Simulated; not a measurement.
# SrFeO2, PBE: a self-consistent calculation at fixed positions

Program: an electronic-structure code (development build), plane waves with its own PAW datasets. The cell is strained, with displaced atoms. It was generated, and needn't be a real material.

## Input

Lengths are in Å, energies in eV and positions fractional. Keys for the starting density, mixing and convergence are left out.

```yaml
crystal:
  lattice:
    - [3.946246, 0.009574, 0.004911]
    - [0.009574, 3.949145, 0.010347]
    - [0.004276, 0.009008, 3.425656]
  atoms:
    - { symbol: Sr, position: [0.491366, 0.505505, 0.525151] }
    - { symbol: Fe, position: [0.024133, 0.997909, 0.970219] }
    - { symbol: O, position: [0.522243, 0.919313, 0.966956] }
    - { symbol: O, position: [0.966873, 0.465583, 0.068511] }
kpoints:
  mp_grid: { grid: [5, 5, 5], shift: [0.0, 0.0, 0.0] }
magnetization:
  spin_polarized: true
scf:
  occupations: { method: fermi_dirac }
hamiltonian:
  pseudopotentials: { kind: paw }
  xc: pbe
basis:
  ecutwfc: 420
```

## Result

- Free energy: -9161.5483 eV per cell, -2290.3871 eV per atom (its zero depends on the PAW datasets)
- Energy extrapolated to zero smearing: -9161.5078 eV per cell
- Valence electrons: 38
- k-points at the start of the run: 63
- Spin: collinear
- Total spin moment of the cell: about 3.5 μB

Electrons near each atom are the smooth valence density's integral over a sphere (radii in Å: Sr 1.40, Fe 1.40, O 0.95). The spheres may overlap, only waves up to 11 Å⁻¹ are summed, and the values aren't ionic charges. The spin moments are the program's own, from other spheres that don't overlap.

| Atom | Electrons | Spin moment, μB |
|---|---|---|
| Sr 1 | 8.26 | 0.00 |
| Fe 2 | 15.83 | 2.84 |
| O 3 | 5.70 | 0.15 |
| O 4 | 5.68 | 0.16 |

Long-wave Fourier components of the smooth valence density, as its integral over the cell times exp(-iG·r), in electrons:

| h k l | d, Å | Re | Im |
|---|---|---|---|
| 0 1 0 | 3.949 | 6.16 | 1.77 |
| 1 0 0 | 3.946 | 6.48 | -0.50 |
| 0 0 1 | 3.426 | 15.7 | 2.06 |
| 1 1 0 | 2.798 | 7.16 | -4.77 |
| 1 -1 0 | 2.785 | 7.27 | 1.22 |
| 0 1 1 | 2.594 | 13.0 | 4.84 |
| 1 0 1 | 2.590 | 14.0 | -1.20 |
| 1 0 -1 | 2.584 | 12.9 | 1.17 |
| 0 1 -1 | 2.581 | 14.5 | -2.56 |
| 1 1 1 | 2.173 | 0.09 | -1.03 |
| 1 -1 -1 | 2.163 | 0.53 | -2.62 |
| 1 1 -1 | 2.161 | 0.30 | -6.46 |
| 1 -1 1 | 2.159 | 0.17 | 3.24 |
| 0 2 0 | 1.974 | 14.9 | 3.85 |

This state isn't known to be the ground state.
